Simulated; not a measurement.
# YB2Ru3, r2SCAN with spin-orbit coupling: a self-consistent calculation at fixed positions

Program: an electronic-structure code (development build), plane waves with its own PAW datasets. The cell is a known structure type with other elements put in, at an estimated volume. It was generated, and needn't be a real material.

## Input

Lengths are in Å, energies in eV and positions fractional. Keys for the starting density, mixing and convergence are left out.

```yaml
crystal:
  lattice:
    - [2.771336, 4.800092, 0.0]
    - [-2.771336, 4.800092, 0.0]
    - [0.0, 0.0, 3.051823]
  atoms:
    - { symbol: "Y", position: [0.0, 0.0, 0.0] }
    - { symbol: B, position: [0.3333, 0.3334, 0.0] }
    - { symbol: B, position: [0.6666, 0.6667, 0.0] }
    - { symbol: Ru, position: [0.5, 0.5, 0.5], spin: 2, spin_axis: [0.0, 0.0, 1.0] }
    - { symbol: Ru, position: [0.5, 0.0, 0.5], spin: 2, spin_axis: [0.0, 0.0, 1.0] }
    - { symbol: Ru, position: [0.0, 0.5, 0.5], spin: 2, spin_axis: [0.0, 0.0, 1.0] }
kpoints:
  mp_grid: { grid: [4, 4, 6], shift: [0.0, 0.0, 0.0] }
magnetization:
  noncollinear: true
  spin_orbit: true
scf:
  occupations: { method: fermi_dirac }
hamiltonian:
  pseudopotentials: { kind: paw_fr }
  xc: r2scan
basis:
  ecutwfc: 500
```

## Result

- Free energy: -21823.8634 eV per cell, -3637.3106 eV per atom (its zero depends on the PAW datasets)
- Energy extrapolated to zero smearing: -21823.7957 eV per cell
- Valence electrons: 65
- k-points at the start of the run: 40
- Spin: spinor wavefunctions, with every site's spin moment under 0.01 μB

Electrons near each atom are the smooth valence density's integral over a sphere (radii in Å: Y 1.40, B 1.15, Ru 1.40). The spheres may overlap, only waves up to 11 Å⁻¹ are summed, and the values aren't ionic charges.

| Atom | Electrons |
|---|---|
| Y 1 | 8.90 |
| B 2 | 3.08 |
| B 3 | 3.08 |
| Ru 4 | 15.46 |
| Ru 5 | 15.46 |
| Ru 6 | 15.46 |

Long-wave Fourier components of the smooth valence density, as its integral over the cell times exp(-iG·r), in electrons:

| h k l | d, Å | Re | Im |
|---|---|---|---|
| 0 1 0 | 4.800 | -7.33 | 0.00 |
| 1 0 0 | 4.800 | -7.33 | 0.00 |
| 1 1 0 | 4.800 | -7.33 | 0.00 |
| 0 0 1 | 3.052 | -21.3 | 0.00 |
| 1 -1 0 | 2.771 | -2.01 | 0.00 |
| 1 2 0 | 2.771 | -2.01 | 0.00 |
| 2 1 0 | 2.771 | -2.01 | 0.00 |
| 0 1 1 | 2.575 | 11.5 | 0.00 |
| 0 1 -1 | 2.575 | 11.5 | 0.00 |
| 1 0 1 | 2.575 | 11.5 | 0.00 |
| 1 0 -1 | 2.575 | 11.5 | 0.00 |
| 1 1 1 | 2.575 | 11.5 | 0.00 |
| 1 1 -1 | 2.575 | 11.5 | 0.00 |
| 0 2 0 | 2.400 | 25.5 | 0.00 |

This state isn't known to be the ground state.
